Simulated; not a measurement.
# Ge2Zr2Se2P, r2SCAN: a self-consistent calculation at fixed positions

Program: an electronic-structure code (development build), plane waves with its own PAW datasets. The cell is a crystal's, with a point defect. It was generated, and needn't be a real material.

## Input

Lengths are in Å, energies in eV and positions fractional. Keys for the starting density, mixing and convergence are left out.

```yaml
crystal:
  lattice:
    - [3.841035, 0.019688, 0.001887]
    - [0.019688, 3.886725, -0.000998]
    - [0.004214, -0.002228, 8.744746]
  atoms:
    - { symbol: Ge, position: [0.019307, 0.007267, 0.972602] }
    - { symbol: Ge, position: [0.525038, 0.492765, 0.991998] }
    - { symbol: Zr, position: [0.023794, 0.557284, 0.255561] }
    - { symbol: Zr, position: [0.469859, 0.001245, 0.727777] }
    - { symbol: Se, position: [0.011428, 0.508008, 0.631451] }
    - { symbol: Se, position: [0.447339, 0.053007, 0.388842] }
    - { symbol: P, position: [0.568, 0.946834, 0.088176] }
kpoints:
  mp_grid: { grid: [5, 5, 2], shift: [0.0, 0.5, 0.5] }
magnetization:
  spin_polarized: false
scf:
  occupations: { method: fermi_dirac }
  lower_state_search: "off"
hamiltonian:
  pseudopotentials: { kind: paw }
  xc: r2scan
basis:
  ecutwfc: 500
```

## Result

- Free energy: -28711.4499 eV per cell, -4101.6357 eV per atom (its zero depends on the PAW datasets)
- Energy extrapolated to zero smearing: -28711.3952 eV per cell
- Valence electrons: 89
- k-points at the start of the run: 25
- Spin: not polarised

Electrons near each atom are the smooth valence density's integral over a sphere (radii in Å: Ge 1.40, Zr 1.40, Se 1.40, P 1.39). The spheres may overlap, only waves up to 11 Å⁻¹ are summed, and the values aren't ionic charges.

| Atom | Electrons |
|---|---|
| Ge 1 | 13.67 |
| Ge 2 | 13.77 |
| Zr 3 | 9.89 |
| Zr 4 | 9.92 |
| Se 5 | 15.15 |
| Se 6 | 15.14 |
| P 7 | 5.83 |

Long-wave Fourier components of the smooth valence density, as its integral over the cell times exp(-iG·r), in electrons:

| h k l | d, Å | Re | Im |
|---|---|---|---|
| 0 0 1 | 8.745 | 6.27 | 1.94 |
| 0 0 2 | 4.372 | 8.83 | 0.42 |
| 0 1 0 | 3.887 | 2.39 | -0.94 |
| 1 0 0 | 3.841 | -1.66 | -6.05 |
| 0 1 -1 | 3.552 | 0.39 | 4.94 |
| 0 1 1 | 3.551 | 0.62 | -0.42 |
| 1 0 1 | 3.518 | -1.58 | 9.95 |
| 1 0 -1 | 3.515 | 0.27 | 0.07 |
| 0 0 3 | 2.915 | 34.1 | 2.13 |
| 0 1 -2 | 2.906 | -1.95 | -22.8 |
| 0 1 2 | 2.904 | 7.25 | 16.4 |
| 1 0 2 | 2.887 | -0.68 | -13.0 |
| 1 0 -2 | 2.884 | -7.30 | 17.2 |
| 1 1 0 | 2.746 | -13.4 | 0.49 |

This state isn't known to be the ground state.
